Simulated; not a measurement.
# Tl4I4S4, PBE: a self-consistent calculation at fixed positions

Program: an electronic-structure code (development build), plane waves with its own PAW datasets. The cell is a known structure type with other elements put in, at an estimated volume. It was generated, and needn't be a real material.

## Input

Lengths are in Å, energies in eV and positions fractional. Keys for the starting density, mixing and convergence are left out.

```yaml
crystal:
  lattice:
    - [8.375478, 0.0, 0.0]
    - [0.0, 10.048594, 0.0]
    - [0.0, 0.0, 4.098638]
  atoms:
    - { symbol: Tl, position: [0.13, 0.127, 0.25] }
    - { symbol: Tl, position: [0.87, 0.873, 0.75] }
    - { symbol: Tl, position: [0.63, 0.373, 0.25] }
    - { symbol: Tl, position: [0.37, 0.627, 0.75] }
    - { symbol: I, position: [0.48, 0.82, 0.25] }
    - { symbol: I, position: [0.52, 0.18, 0.75] }
    - { symbol: I, position: [0.98, 0.68, 0.25] }
    - { symbol: I, position: [0.02, 0.32, 0.75] }
    - { symbol: S, position: [0.825, 0.04, 0.25] }
    - { symbol: S, position: [0.175, 0.96, 0.75] }
    - { symbol: S, position: [0.325, 0.46, 0.25] }
    - { symbol: S, position: [0.675, 0.54, 0.75] }
kpoints:
  mp_grid: { grid: [2, 2, 5], shift: [0.0, 0.5, 0.5] }
magnetization:
  spin_polarized: false
scf:
  occupations: { method: fermi_dirac }
  lower_state_search: "off"
hamiltonian:
  pseudopotentials: { kind: paw }
  xc: pbe
basis:
  ecutwfc: 420
```

## Result

- Free energy: -79435.4350 eV per cell, -6619.6196 eV per atom (its zero depends on the PAW datasets)
- Energy extrapolated to zero smearing: -79435.3697 eV per cell
- Valence electrons: 144
- k-points at the start of the run: 6
- Spin: not polarised

Electrons near each atom are the smooth valence density's integral over a sphere (radii in Å: Tl 1.40, I 1.40, S 1.32). The spheres may overlap, only waves up to 11 Å⁻¹ are summed, and the values aren't ionic charges.

| Atom | Electrons |
|---|---|
| Tl 1 | 11.21 |
| Tl 2 | 11.21 |
| Tl 3 | 11.21 |
| Tl 4 | 11.21 |
| I 5 | 15.05 |
| I 6 | 15.05 |
| I 7 | 15.05 |
| I 8 | 15.05 |
| S 9 | 5.18 |
| S 10 | 5.18 |
| S 11 | 5.18 |
| S 12 | 5.18 |

Long-wave Fourier components of the smooth valence density, as its integral over the cell times exp(-iG·r), in electrons:

| h k l | d, Å | Re | Im |
|---|---|---|---|
| 1 1 0 | 6.434 | 4.73 | 0.00 |
| 1 -1 0 | 6.434 | 4.73 | 0.00 |
| 0 2 0 | 5.024 | -20.4 | 0.00 |
| 1 2 0 | 4.309 | -14.8 | 0.00 |
| 1 -2 0 | 4.309 | 14.8 | 0.00 |
| 2 0 0 | 4.188 | 37.6 | 0.00 |
| 2 1 0 | 3.865 | -32.6 | 0.00 |
| 2 -1 0 | 3.865 | 32.6 | 0.00 |
| 0 1 1 | 3.795 | 15.8 | 0.00 |
| 0 1 -1 | 3.795 | -15.8 | 0.00 |
| 1 1 1 | 3.457 | -7.15 | 0.00 |
| 1 1 -1 | 3.457 | 7.15 | 0.00 |
| 1 -1 1 | 3.457 | -7.15 | 0.00 |
| 1 -1 -1 | 3.457 | 7.15 | 0.00 |

This state isn't known to be the ground state.
